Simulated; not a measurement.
# Li4Ag4Rh, PBE: a self-consistent calculation at fixed positions

Program: an electronic-structure code (development build), plane waves with its own PAW datasets. The cell is a known structure type with other elements put in, at an estimated volume. It was generated, and needn't be a real material.

## Input

Lengths are in Å, energies in eV and positions fractional. Keys for the starting density, mixing and convergence are left out.

```yaml
crystal:
  lattice:
    - [0.0, 0.0, 4.869373]
    - [3.751773, -3.751773, 2.434687]
    - [3.751773, 3.751773, -2.434687]
  atoms:
    - { symbol: Li, position: [0.211, 0.184, 0.606] }
    - { symbol: Li, position: [0.395, 0.394, 0.184] }
    - { symbol: Li, position: [0.789, 0.816, 0.394] }
    - { symbol: Li, position: [0.605, 0.606, 0.816] }
    - { symbol: Ag, position: [0.292, 0.774, 0.358] }
    - { symbol: Ag, position: [0.066, 0.642, 0.774] }
    - { symbol: Ag, position: [0.708, 0.226, 0.642] }
    - { symbol: Ag, position: [0.934, 0.358, 0.226] }
    - { symbol: Rh, position: [0.0, 0.0, 0.0] }
kpoints:
  mp_grid: { grid: [5, 4, 4], shift: [0.0, 0.0, 0.0] }
magnetization:
  spin_polarized: false
scf:
  occupations: { method: fermi_dirac }
  lower_state_search: "off"
hamiltonian:
  pseudopotentials: { kind: paw }
  xc: pbe
basis:
  ecutwfc: 420
```

## Result

- Free energy: -37578.0445 eV per cell, -4175.3383 eV per atom (its zero depends on the PAW datasets)
- Energy extrapolated to zero smearing: -37577.9882 eV per cell
- Valence electrons: 105
- k-points at the start of the run: 42
- Spin: not polarised

Electrons near each atom are the smooth valence density's integral over a sphere (radii in Å: Li 1.40, Ag 1.40, Rh 1.40). The spheres may overlap, only waves up to 11 Å⁻¹ are summed, and the values aren't ionic charges.

| Atom | Electrons |
|---|---|
| Li 1 | 3.24 |
| Li 2 | 3.24 |
| Li 3 | 3.24 |
| Li 4 | 3.24 |
| Ag 5 | 18.40 |
| Ag 6 | 18.40 |
| Ag 7 | 18.40 |
| Ag 8 | 18.40 |
| Rh 9 | 17.00 |

Long-wave Fourier components of the smooth valence density, as its integral over the cell times exp(-iG·r), in electrons:

| h k l | d, Å | Re | Im |
|---|---|---|---|
| 0 1 0 | 5.306 | -3.04 | 0.00 |
| 0 0 1 | 5.306 | -3.04 | 0.00 |
| 1 0 0 | 4.085 | 30.5 | 0.00 |
| 1 0 -1 | 4.085 | 30.5 | 0.00 |
| 1 1 0 | 4.085 | 30.5 | 0.00 |
| 1 1 -1 | 4.085 | 30.5 | 0.00 |
| 0 1 1 | 3.752 | 4.50 | 0.00 |
| 0 1 -1 | 3.752 | 4.50 | 0.00 |
| 1 0 1 | 2.763 | 6.98 | 0.00 |
| 1 1 1 | 2.763 | -27.5 | 0.00 |
| 1 2 0 | 2.763 | 6.98 | 0.00 |
| 1 -1 0 | 2.763 | -27.5 | 0.00 |
| 1 -1 -1 | 2.763 | 6.98 | 0.00 |
| 1 0 -2 | 2.763 | -27.5 | 0.00 |

This state isn't known to be the ground state.
